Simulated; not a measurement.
# NF6K, r2SCAN: a self-consistent calculation at fixed positions

Program: an electronic-structure code (development build), plane waves with its own PAW datasets. The cell is a known structure type with other elements put in, at an estimated volume. It was generated, and needn't be a real material.

## Input

Lengths are in Å, energies in eV and positions fractional. Keys for the starting density, mixing and convergence are left out.

```yaml
crystal:
  lattice:
    - [4.977396, 0.0, 0.0]
    - [-0.62211, 4.938363, 0.0]
    - [-0.62211, -0.705392, 4.887731]
  atoms:
    - { symbol: "N", position: [0.0, 0.0, 0.0] }
    - { symbol: F, position: [0.717, 0.789, 0.103] }
    - { symbol: F, position: [0.103, 0.717, 0.789] }
    - { symbol: F, position: [0.789, 0.103, 0.717] }
    - { symbol: F, position: [0.283, 0.211, 0.897] }
    - { symbol: F, position: [0.897, 0.283, 0.211] }
    - { symbol: F, position: [0.211, 0.897, 0.283] }
    - { symbol: K, position: [0.5, 0.5, 0.5] }
kpoints:
  mp_grid: { grid: [4, 4, 4], shift: [0.5, 0.5, 0.5] }
magnetization:
  spin_polarized: false
scf:
  occupations: { method: methfessel_paxton, width: 0.0326 }
  lower_state_search: "off"
hamiltonian:
  pseudopotentials: { kind: paw }
  xc: r2scan
basis:
  ecutwfc: 500
```

## Result

- Free energy: -6771.6402 eV per cell, -846.4550 eV per atom (its zero depends on the PAW datasets)
- Energy extrapolated to zero smearing: -6771.6402 eV per cell
- Valence electrons: 56
- k-points at the start of the run: 12
- Spin: not polarised

Electrons near each atom are the smooth valence density's integral over a sphere (radii in Å: N 1.02, F 0.96, K 1.40). The spheres may overlap, only waves up to 11 Å⁻¹ are summed, and the values aren't ionic charges.

| Atom | Electrons |
|---|---|
| N 1 | 4.07 |
| F 2 | 6.49 |
| F 3 | 6.49 |
| F 4 | 6.49 |
| F 5 | 6.49 |
| F 6 | 6.49 |
| F 7 | 6.49 |
| K 8 | 7.78 |

Long-wave Fourier components of the smooth valence density, as its integral over the cell times exp(-iG·r), in electrons:

| h k l | d, Å | Re | Im |
|---|---|---|---|
| 1 0 0 | 4.888 | 7.67 | 0.00 |
| 0 0 1 | 4.888 | 7.67 | 0.00 |
| 0 1 0 | 4.888 | 7.67 | 0.00 |
| 1 -1 0 | 3.733 | 6.30 | 0.00 |
| 0 1 -1 | 3.733 | 6.30 | 0.00 |
| 1 0 -1 | 3.733 | 6.30 | 0.00 |
| 1 0 1 | 3.233 | 10.5 | 0.00 |
| 1 1 0 | 3.233 | 10.5 | 0.00 |
| 0 1 1 | 3.233 | 10.5 | 0.00 |
| 1 1 -1 | 2.967 | 4.16 | 0.00 |
| 1 -1 1 | 2.967 | 4.16 | 0.00 |
| 1 -1 -1 | 2.967 | 4.16 | 0.00 |
| 1 1 1 | 2.489 | -23.9 | 0.00 |
| 2 0 0 | 2.444 | -8.03 | 0.00 |

This state isn't known to be the ground state.
